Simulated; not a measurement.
# Y2K2S4, a composed functional: a self-consistent calculation at fixed positions

Program: an electronic-structure code (development build), plane waves with its own PAW datasets. The cell is strained, with displaced atoms. It was generated, and needn't be a real material.

## Input

Lengths are in Å, energies in eV and positions fractional. Keys for the starting density, mixing and convergence are left out.

```yaml
crystal:
  lattice:
    - [6.09615, 3.706528, 0.111375]
    - [-1.961456, 3.584255, -0.043199]
    - [0.104891, -2.419421, 7.395168]
  atoms:
    - { symbol: "Y", position: [0.250346, 0.701678, 0.507846] }
    - { symbol: "Y", position: [0.762994, 0.253525, 0.500229] }
    - { symbol: K, position: [0.990546, 0.989822, 0.002621] }
    - { symbol: K, position: [0.484796, 0.508997, 0.005095] }
    - { symbol: S, position: [0.110199, 0.361349, 0.705865] }
    - { symbol: S, position: [0.634988, 0.808868, 0.70429] }
    - { symbol: S, position: [0.349668, 0.087893, 0.287576] }
    - { symbol: S, position: [0.89379, 0.647241, 0.306136] }
kpoints:
  mp_grid: { grid: [3, 5, 3], shift: [0.0, 0.5, 0.5] }
magnetization:
  spin_polarized: false
scf:
  occupations: { method: fermi_dirac }
  lower_state_search: "off"
hamiltonian:
  pseudopotentials: { kind: paw }
  xc:
    exchange: { pbe: { weight: 1.0, kappa: 1.017, mu: 0.1378 } }
    correlation: pbe
basis:
  ecutwfc: 420
```

## Result

- Free energy: -14190.1027 eV per cell, -1773.7628 eV per atom (its zero depends on the PAW datasets)
- Energy extrapolated to zero smearing: -14190.1027 eV per cell
- Valence electrons: 64
- k-points at the start of the run: 23
- Spin: not polarised

Electrons near each atom are the smooth valence density's integral over a sphere (radii in Å: Y 1.40, K 1.40, S 1.32). The spheres may overlap, only waves up to 11 Å⁻¹ are summed, and the values aren't ionic charges.

| Atom | Electrons |
|---|---|
| Y 1 | 8.78 |
| Y 2 | 8.81 |
| K 3 | 7.86 |
| K 4 | 7.84 |
| S 5 | 5.37 |
| S 6 | 5.34 |
| S 7 | 5.32 |
| S 8 | 5.37 |

Long-wave Fourier components of the smooth valence density, as the integral over the cell of the density times exp(-iG·r), in electrons:

| h k l | d, Å | Re | Im |
|---|---|---|---|
| 0 0 1 | 7.388 | -9.04 | 0.13 |
| 1 0 0 | 7.070 | 2.41 | -0.75 |
| 1 0 -1 | 5.468 | -0.21 | -0.36 |
| 1 0 1 | 4.810 | -2.43 | -0.69 |
| 0 1 -1 | 3.956 | 2.49 | 2.37 |
| 0 1 0 | 3.911 | -2.32 | 2.16 |
| 0 0 2 | 3.694 | 12.5 | -1.10 |
| 1 1 -1 | 3.568 | 2.14 | 0.39 |
| 2 0 0 | 3.535 | -0.84 | 2.64 |
| 1 0 -2 | 3.460 | 0.42 | -0.47 |
| 1 1 0 | 3.432 | 10.3 | -0.10 |
| 1 -1 0 | 3.413 | 1.01 | 2.60 |
| 2 0 -1 | 3.360 | 10.5 | 0.80 |
| 1 -1 1 | 3.347 | 10.1 | -0.12 |

This state isn't known to be the ground state.
